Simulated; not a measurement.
# K2NaF6Mo, r2SCAN: a self-consistent calculation at fixed positions

Program: an electronic-structure code (development build), plane waves with its own PAW datasets. The cell is a known structure type with other elements put in, then strained and with its atoms displaced. It was generated, and needn't be a real material.

## Input

Lengths are in Å, energies in eV and positions fractional. Keys for the starting density, mixing and convergence are left out.

```yaml
crystal:
  lattice:
    - [0.018694, 4.224105, 4.233686]
    - [4.223086, 0.028006, 4.224374]
    - [4.222716, 4.214422, 0.028376]
  atoms:
    - { symbol: K, position: [0.27937, 0.256484, 0.211543] }
    - { symbol: K, position: [0.76384, 0.77401, 0.749807] }
    - { symbol: Na, position: [0.498575, 0.501465, 0.508595] }
    - { symbol: F, position: [0.73722, 0.235894, 0.249469] }
    - { symbol: F, position: [0.250319, 0.693316, 0.260818] }
    - { symbol: F, position: [0.263123, 0.662134, 0.773845] }
    - { symbol: F, position: [0.79897, 0.242188, 0.710575] }
    - { symbol: F, position: [0.193093, 0.247113, 0.767248] }
    - { symbol: F, position: [0.750285, 0.782605, 0.228447] }
    - { symbol: Mo, position: [0.004732, 0.010764, 0.001369] }
kpoints:
  mp_grid: { grid: [4, 4, 4], shift: [0.5, 0.0, 0.5] }
magnetization:
  spin_polarized: false
scf:
  occupations: { method: gaussian, width: 0.0163 }
  lower_state_search: "off"
hamiltonian:
  pseudopotentials: { kind: paw }
  xc: r2scan
basis:
  ecutwfc: 500
```

## Result

- Free energy: -14407.6929 eV per cell, -1440.7693 eV per atom (its zero depends on the PAW datasets)
- Energy extrapolated to zero smearing: -14407.6898 eV per cell
- Valence electrons: 83
- k-points at the start of the run: 32
- Spin: not polarised

Electrons near each atom are the smooth valence density's integral over a sphere (radii in Å: K 1.40, Na 1.40, F 0.96, Mo 1.40). The spheres may overlap, only waves up to 11 Å⁻¹ are summed, and the values aren't ionic charges.

| Atom | Electrons |
|---|---|
| K 1 | 7.84 |
| K 2 | 7.81 |
| Na 3 | 9.06 |
| F 4 | 6.76 |
| F 5 | 6.73 |
| F 6 | 6.75 |
| F 7 | 6.74 |
| F 8 | 6.83 |
| F 9 | 6.75 |
| Mo 10 | 13.02 |

Long-wave Fourier components of the smooth valence density, as the integral over the cell of the density times exp(-iG·r), in electrons:

| h k l | d, Å | Re | Im |
|---|---|---|---|
| 1 1 1 | 4.892 | 4.24 | -0.12 |
| 1 0 0 | 4.863 | 5.39 | -0.19 |
| 0 1 0 | 4.848 | 0.20 | -2.08 |
| 0 0 1 | 4.848 | 5.06 | 0.24 |
| 1 1 0 | 4.215 | 16.9 | 5.50 |
| 0 1 1 | 4.213 | 17.1 | -1.99 |
| 1 0 1 | 4.205 | 16.6 | 1.73 |
| 2 1 1 | 2.990 | 14.1 | -3.73 |
| 1 2 1 | 2.986 | 14.4 | -6.02 |
| 1 1 2 | 2.983 | 13.1 | -4.68 |
| 1 0 -1 | 2.973 | 12.6 | -7.33 |
| 1 -1 0 | 2.970 | 14.4 | 10.2 |
| 0 1 -1 | 2.964 | 12.8 | 1.72 |
| 2 2 1 | 2.551 | -0.76 | -2.59 |

This state isn't known to be the ground state.
